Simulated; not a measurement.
# Pd2Cu2Se10Pt2, a composed functional: a self-consistent calculation at fixed positions

Program: an electronic-structure code (development build), plane waves with its own PAW datasets. The cell is a known structure type with other elements put in, at an estimated volume. It was generated, and needn't be a real material.

## Input

Lengths are in Å, energies in eV and positions fractional. Keys for the starting density, mixing and convergence are left out.

```yaml
crystal:
  lattice:
    - [6.005406, 0.0, 0.0]
    - [0.0, 6.979255, 0.0]
    - [-1.836984, 0.0, 8.439299]
  atoms:
    - { symbol: Pd, position: [0.5, 0.0, 0.5] }
    - { symbol: Pd, position: [0.5, 0.5, 0.5] }
    - { symbol: Cu, position: [0.1108, 0.25, 0.6099] }
    - { symbol: Cu, position: [0.8892, 0.75, 0.3901] }
    - { symbol: Se, position: [0.724, 0.25, 0.6359] }
    - { symbol: Se, position: [0.276, 0.75, 0.3641] }
    - { symbol: Se, position: [0.7088, 0.25, 0.8933] }
    - { symbol: Se, position: [0.2912, 0.75, 0.1067] }
    - { symbol: Se, position: [0.0432, 0.75, 0.6597] }
    - { symbol: Se, position: [0.9568, 0.25, 0.3403] }
    - { symbol: Se, position: [0.3115, 0.9874, 0.7129] }
    - { symbol: Se, position: [0.6885, 0.4874, 0.2871] }
    - { symbol: Se, position: [0.6885, 0.0126, 0.2871] }
    - { symbol: Se, position: [0.3115, 0.5126, 0.7129] }
    - { symbol: Pt, position: [0.2553, 0.25, 0.0493] }
    - { symbol: Pt, position: [0.7447, 0.75, 0.9507] }
kpoints:
  mp_grid: { grid: [3, 3, 2], shift: [0.0, 0.5, 0.5] }
magnetization:
  spin_polarized: false
scf:
  occupations: { method: cold, width: 0.0844 }
  lower_state_search: "off"
hamiltonian:
  pseudopotentials: { kind: paw }
  xc: { exchange: { b88: 0.23, rpw86: 0.77 }, correlation: lda }
basis:
  ecutwfc: 420
```

## Result

- Free energy: -108206.6290 eV per cell, -6762.9143 eV per atom (its zero depends on the PAW datasets)
- Energy extrapolated to zero smearing: -108206.6283 eV per cell
- Valence electrons: 270
- k-points at the start of the run: 6
- Spin: not polarised

Electrons near each atom are the smooth valence density's integral over a sphere (radii in Å: Pd 1.40, Cu 1.40, Se 1.40, Pt 1.40). The spheres may overlap, only waves up to 11 Å⁻¹ are summed, and the values aren't ionic charges.

| Atom | Electrons |
|---|---|
| Pd 1 | 17.72 |
| Pd 2 | 17.72 |
| Cu 3 | 19.00 |
| Cu 4 | 19.00 |
| Se 5 | 15.47 |
| Se 6 | 15.47 |
| Se 7 | 14.94 |
| Se 8 | 14.94 |
| Se 9 | 15.25 |
| Se 10 | 15.25 |
| Se 11 | 15.30 |
| Se 12 | 15.30 |
| Se 13 | 15.30 |
| Se 14 | 15.30 |
| Pt 15 | 16.53 |
| Pt 16 | 16.53 |

Long-wave Fourier components of the smooth valence density, as its integral over the cell times exp(-iG·r), in electrons:

| h k l | d, Å | Re | Im |
|---|---|---|---|
| 0 0 1 | 8.439 | -56.1 | 0.00 |
| 1 0 0 | 5.868 | -11.9 | 0.00 |
| 1 0 -1 | 5.384 | -26.3 | 0.00 |
| 0 1 1 | 5.378 | 23.3 | 0.00 |
| 0 1 -1 | 5.378 | -23.3 | 0.00 |
| 1 1 0 | 4.491 | 12.4 | 0.00 |
| 1 -1 0 | 4.491 | -12.4 | 0.00 |
| 1 0 1 | 4.399 | 20.0 | 0.00 |
| 1 1 -1 | 4.263 | -1.61 | 0.00 |
| 1 -1 -1 | 4.263 | 1.61 | 0.00 |
| 0 0 2 | 4.220 | 2.86 | 0.00 |
| 1 0 -2 | 3.834 | 43.5 | 0.00 |
| 1 1 1 | 3.722 | -19.8 | 0.00 |
| 1 -1 1 | 3.722 | 19.8 | 0.00 |

This state isn't known to be the ground state.
